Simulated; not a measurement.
# Nb2Ge2S2, PBE: a self-consistent calculation at fixed positions

Program: an electronic-structure code (development build), plane waves with its own PAW datasets. The cell is a known structure type with other elements put in, then strained and with its atoms displaced. It was generated, and needn't be a real material.

## Input

Lengths are in Å, energies in eV and positions fractional. Keys for the starting density, mixing and convergence are left out.

```yaml
crystal:
  lattice:
    - [0.061427, 0.033302, 4.718135]
    - [3.35473, 0.025938, 0.044696]
    - [1.691466, 5.865134, -2.294855]
  atoms:
    - { symbol: Nb, position: [0.634826, 0.907344, 0.244153] }
    - { symbol: Nb, position: [0.385643, 0.105608, 0.750192] }
    - { symbol: Ge, position: [0.232805, 0.50951, 0.988146] }
    - { symbol: Ge, position: [0.73833, 0.505573, 0.987547] }
    - { symbol: S, position: [0.196544, 0.849875, 0.411796] }
    - { symbol: S, position: [0.787643, 0.229174, 0.580435] }
kpoints:
  mp_grid: { grid: [4, 6, 3], shift: [0.0, 0.0, 0.0] }
magnetization:
  spin_polarized: false
scf:
  occupations: { method: fermi_dirac }
  lower_state_search: "off"
hamiltonian:
  pseudopotentials: { kind: paw }
  xc: pbe
basis:
  ecutwfc: 420
```

## Result

- Free energy: -19500.2687 eV per cell, -3250.0448 eV per atom (its zero depends on the PAW datasets)
- Energy extrapolated to zero smearing: -19500.2353 eV per cell
- Valence electrons: 66
- k-points at the start of the run: 38
- Spin: not polarised

Electrons near each atom are the smooth valence density's integral over a sphere (radii in Å: Nb 1.40, Ge 1.40, S 1.32). The spheres may overlap, only waves up to 11 Å⁻¹ are summed, and the values aren't ionic charges.

| Atom | Electrons |
|---|---|
| Nb 1 | 11.68 |
| Nb 2 | 11.80 |
| Ge 3 | 13.60 |
| Ge 4 | 13.82 |
| S 5 | 5.50 |
| S 6 | 5.49 |

Long-wave Fourier components of the smooth valence density, as its integral over the cell times exp(-iG·r), in electrons:

| h k l | d, Å | Re | Im |
|---|---|---|---|
| 0 0 1 | 5.868 | 17.0 | 1.72 |
| 1 0 0 | 4.397 | -10.6 | 1.01 |
| 1 0 -1 | 4.356 | -11.0 | 1.18 |
| 0 1 1 | 3.237 | -10.6 | -0.97 |
| 0 1 0 | 3.212 | -6.20 | -0.06 |
| 1 0 1 | 3.032 | 5.81 | -0.70 |
| 1 0 -2 | 2.991 | 5.84 | -0.91 |
| 0 0 2 | 2.934 | 8.18 | 2.58 |
| 1 1 0 | 2.768 | -7.81 | 0.40 |
| 1 -1 -1 | 2.700 | -8.31 | 1.61 |
| 0 1 2 | 2.565 | -28.6 | -1.33 |
| 0 1 -1 | 2.527 | -26.1 | 3.24 |
| 1 1 1 | 2.523 | -1.79 | 0.42 |
| 1 1 -1 | 2.483 | -4.83 | 0.88 |

This state isn't known to be the ground state.
